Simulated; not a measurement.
# Mg3Sb2, HSE06: a self-consistent calculation at fixed positions

Program: an electronic-structure code (development build), plane waves with its own PAW datasets. The cell is strained, with displaced atoms. It was generated, and needn't be a real material.

## Input

Lengths are in Å, energies in eV and positions fractional. Keys for the starting density, mixing and convergence are left out.

```yaml
crystal:
  lattice:
    - [4.591281, 0.101742, -0.008353]
    - [-2.207529, 3.993729, 0.076908]
    - [-0.013205, 0.132775, 7.22256]
  atoms:
    - { symbol: Mg, position: [0.318015, 0.705585, 0.61784] }
    - { symbol: Mg, position: [0.651609, 0.336649, 0.365459] }
    - { symbol: Sb, position: [0.357075, 0.656156, 0.247773] }
    - { symbol: Sb, position: [0.635983, 0.328751, 0.749984] }
    - { symbol: Mg, position: [0.027043, 0.023916, 0.019801] }
kpoints:
  mp_grid: { grid: [3, 3, 2], shift: [0, 0, 0] }
magnetization:
  spin_polarized: false
scf:
  occupations: { method: fermi_dirac }
hamiltonian:
  pseudopotentials: { kind: paw }
  xc: hse06
basis:
  ecutwfc: 420
```

## Result

The hybrid ran on the mesh above. Its free energy and density were then corrected to a 5×5×3 mesh, by adding the change that a PBE run showed between the two meshes.

- Free energy: -18751.5798 eV per cell, -3750.3160 eV per atom (its zero depends on the PAW datasets)
- Valence electrons: 60
- k-points at the start of the run: 10
- Spin: not polarised

Electrons near each atom are the smooth valence density's integral over a sphere (radii in Å: Mg 1.40, Sb 1.40). The spheres may overlap, only waves up to 11 Å⁻¹ are summed, and the values aren't ionic charges.

| Atom | Electrons |
|---|---|
| Mg 1 | 8.98 |
| Mg 2 | 9.02 |
| Sb 3 | 13.34 |
| Sb 4 | 13.26 |
| Mg 5 | 8.60 |

Long-wave Fourier components of the smooth valence density, as its integral over the cell times exp(-iG·r), in electrons:

| h k l | d, Å | Re | Im |
|---|---|---|---|
| 0 0 1 | 7.219 | -3.62 | -1.74 |
| 1 0 0 | 4.067 | -14.4 | -2.42 |
| 0 1 0 | 4.040 | -9.92 | -0.90 |
| 1 -1 0 | 3.916 | -8.41 | -2.04 |
| 0 0 2 | 3.610 | -13.5 | -2.20 |
| 0 1 1 | 3.581 | 19.1 | -0.63 |
| 1 0 1 | 3.565 | 5.93 | -0.50 |
| 1 0 -1 | 3.522 | 18.9 | -0.30 |
| 1 -1 -1 | 3.474 | 3.05 | 4.01 |
| 0 1 -1 | 3.472 | 3.96 | -3.49 |
| 1 -1 1 | 3.411 | 23.6 | -2.07 |
| 0 1 2 | 2.742 | 27.3 | -2.52 |
| 1 0 2 | 2.719 | 5.01 | -4.70 |
| 1 -1 -2 | 2.683 | 0.91 | -0.01 |

This state isn't known to be the ground state.
